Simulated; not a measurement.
# PtS2Er8, r2SCAN: a self-consistent calculation at fixed positions

Program: an electronic-structure code (development build), plane waves with its own PAW datasets. The cell is a stack of two films. It was generated, and needn't be a real material.

## Input

Lengths are in Å, energies in eV and positions fractional. Keys for the starting density, mixing and convergence are left out.

```yaml
crystal:
  lattice:
    - [5.496647, 0.026604, 0.026668]
    - [-0.017772, -3.603461, -0.031137]
    - [0.081337, 0.142167, 16.611738]
  atoms:
    - { symbol: Pt, position: [0.937109, 0.927423, 0.152901] }
    - { symbol: S, position: [0.156688, 0.906811, 0.038376] }
    - { symbol: S, position: [0.657523, 0.410739, 0.088705] }
    - { symbol: Er, position: [0.20027, 0.225063, 0.254307] }
    - { symbol: Er, position: [0.195477, 0.715308, 0.462467] }
    - { symbol: Er, position: [0.190555, 0.232854, 0.664894] }
    - { symbol: Er, position: [0.17564, 0.727898, 0.861881] }
    - { symbol: Er, position: [0.692701, 0.739917, 0.321279] }
    - { symbol: Er, position: [0.688923, 0.213704, 0.532234] }
    - { symbol: Er, position: [0.691382, 0.724169, 0.715188] }
    - { symbol: Er, position: [0.706986, 0.191954, 0.934469] }
kpoints:
  mp_grid: { grid: [4, 5, 1], shift: [0.5, 0.5, 0.5] }
magnetization:
  spin_polarized: false
scf:
  occupations: { method: fermi_dirac }
hamiltonian:
  pseudopotentials: { kind: paw }
  xc: r2scan
basis:
  ecutwfc: 500
```

## Result

- Free energy: -111122.9622 eV per cell, -10102.0875 eV per atom (its zero depends on the PAW datasets)
- Energy extrapolated to zero smearing: -111121.4407 eV per cell
- Valence electrons: 206
- k-points at the start of the run: 10
- Spin: not polarised

Electrons near each atom are the smooth valence density's integral over a sphere (radii in Å: Pt 1.40, S 1.32, Er 1.40). The spheres may overlap, only waves up to 11 Å⁻¹ are summed, and the values aren't ionic charges.

| Atom | Electrons |
|---|---|
| Pt 1 | 17.11 |
| S 2 | 5.28 |
| S 3 | 5.19 |
| Er 4 | 20.13 |
| Er 5 | 19.94 |
| Er 6 | 19.99 |
| Er 7 | 19.95 |
| Er 8 | 19.94 |
| Er 9 | 19.97 |
| Er 10 | 19.97 |
| Er 11 | 19.93 |

Long-wave Fourier components of the smooth valence density, as its integral over the cell times exp(-iG·r), in electrons:

| h k l | d, Å | Re | Im |
|---|---|---|---|
| 0 0 1 | 16.609 | -13.2 | 4.04 |
| 0 0 2 | 8.305 | -12.6 | 3.69 |
| 0 0 3 | 5.536 | -1.26 | 22.9 |
| 1 0 0 | 5.496 | 16.3 | 6.69 |
| 1 0 1 | 5.233 | 10.3 | -3.06 |
| 1 0 -1 | 5.203 | 10.9 | 16.4 |
| 1 0 2 | 4.604 | -3.53 | 1.25 |
| 1 0 -2 | 4.563 | -12.1 | 19.6 |
| 0 0 4 | 4.152 | 8.78 | 24.4 |
| 1 0 3 | 3.920 | -19.3 | 16.7 |
| 1 0 -3 | 3.882 | -20.8 | 18.6 |
| 0 1 0 | 3.603 | 15.5 | 6.51 |
| 0 1 -1 | 3.534 | 8.76 | 7.04 |
| 0 1 1 | 3.509 | 11.7 | -10.6 |

This state isn't known to be the ground state.
